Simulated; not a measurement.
# Se6Ir2Y2, r2SCAN: a self-consistent calculation at fixed positions

Program: an electronic-structure code (development build), plane waves with its own PAW datasets. The cell is a known structure type with other elements put in, then strained and with its atoms displaced. It was generated, and needn't be a real material.

## Input

Lengths are in Å, energies in eV and positions fractional. Keys for the starting density, mixing and convergence are left out.

```yaml
crystal:
  lattice:
    - [4.050466, 0.011574, 0.01286]
    - [2.006529, -6.515953, -0.094025]
    - [-0.029927, -0.144662, -9.457003]
  atoms:
    - { symbol: Se, position: [0.183017, 0.787769, 0.737445] }
    - { symbol: Se, position: [0.831346, 0.20475, 0.242965] }
    - { symbol: Ir, position: [0.944521, 0.050289, 0.028829] }
    - { symbol: Ir, position: [0.020648, 0.973522, 0.508419] }
    - { symbol: "Y", position: [0.811338, 0.502305, 0.744186] }
    - { symbol: "Y", position: [0.247829, 0.536885, 0.243912] }
    - { symbol: Se, position: [0.310396, 0.321071, 0.948987] }
    - { symbol: Se, position: [0.662527, 0.71736, 0.445185] }
    - { symbol: Se, position: [0.628744, 0.681894, 0.057912] }
    - { symbol: Se, position: [0.417412, 0.320038, 0.552495] }
kpoints:
  mp_grid: { grid: [5, 3, 2], shift: [0.5, 0.0, 0.5] }
magnetization:
  spin_polarized: false
scf:
  occupations: { method: fermi_dirac }
  lower_state_search: "off"
hamiltonian:
  pseudopotentials: { kind: paw }
  xc: r2scan
basis:
  ecutwfc: 500
```

## Result

- Free energy: -64492.2762 eV per cell, -6449.2276 eV per atom (its zero depends on the PAW datasets)
- Energy extrapolated to zero smearing: -64492.2276 eV per cell
- Valence electrons: 152
- k-points at the start of the run: 15
- Spin: not polarised

Electrons near each atom are the smooth valence density's integral over a sphere (radii in Å: Se 1.40, Ir 1.40, Y 1.40). The spheres may overlap, only waves up to 11 Å⁻¹ are summed, and the values aren't ionic charges.

| Atom | Electrons |
|---|---|
| Se 1 | 15.16 |
| Se 2 | 15.21 |
| Ir 3 | 15.63 |
| Ir 4 | 15.57 |
| Y 5 | 8.80 |
| Y 6 | 8.79 |
| Se 7 | 14.97 |
| Se 8 | 14.97 |
| Se 9 | 14.99 |
| Se 10 | 14.94 |

Long-wave Fourier components of the smooth valence density, as its integral over the cell times exp(-iG·r), in electrons:

| h k l | d, Å | Re | Im |
|---|---|---|---|
| 0 0 1 | 9.454 | -0.83 | -2.89 |
| 0 1 0 | 6.519 | -2.57 | 1.40 |
| 0 1 1 | 5.446 | -12.7 | -12.6 |
| 0 1 -1 | 5.292 | 5.39 | -5.82 |
| 0 0 2 | 4.727 | 25.8 | -11.4 |
| 0 1 2 | 3.884 | 14.4 | -6.38 |
| 1 0 0 | 3.874 | 6.38 | 3.45 |
| 1 1 0 | 3.862 | 24.1 | 2.19 |
| 0 1 -2 | 3.772 | 15.0 | -0.14 |
| 1 0 -1 | 3.604 | -19.6 | -0.47 |
| 1 1 1 | 3.579 | -9.93 | -9.08 |
| 1 1 -1 | 3.571 | 3.43 | -2.17 |
| 1 0 1 | 3.566 | 25.2 | -0.01 |
| 0 2 0 | 3.260 | -22.9 | -1.97 |

This state isn't known to be the ground state.
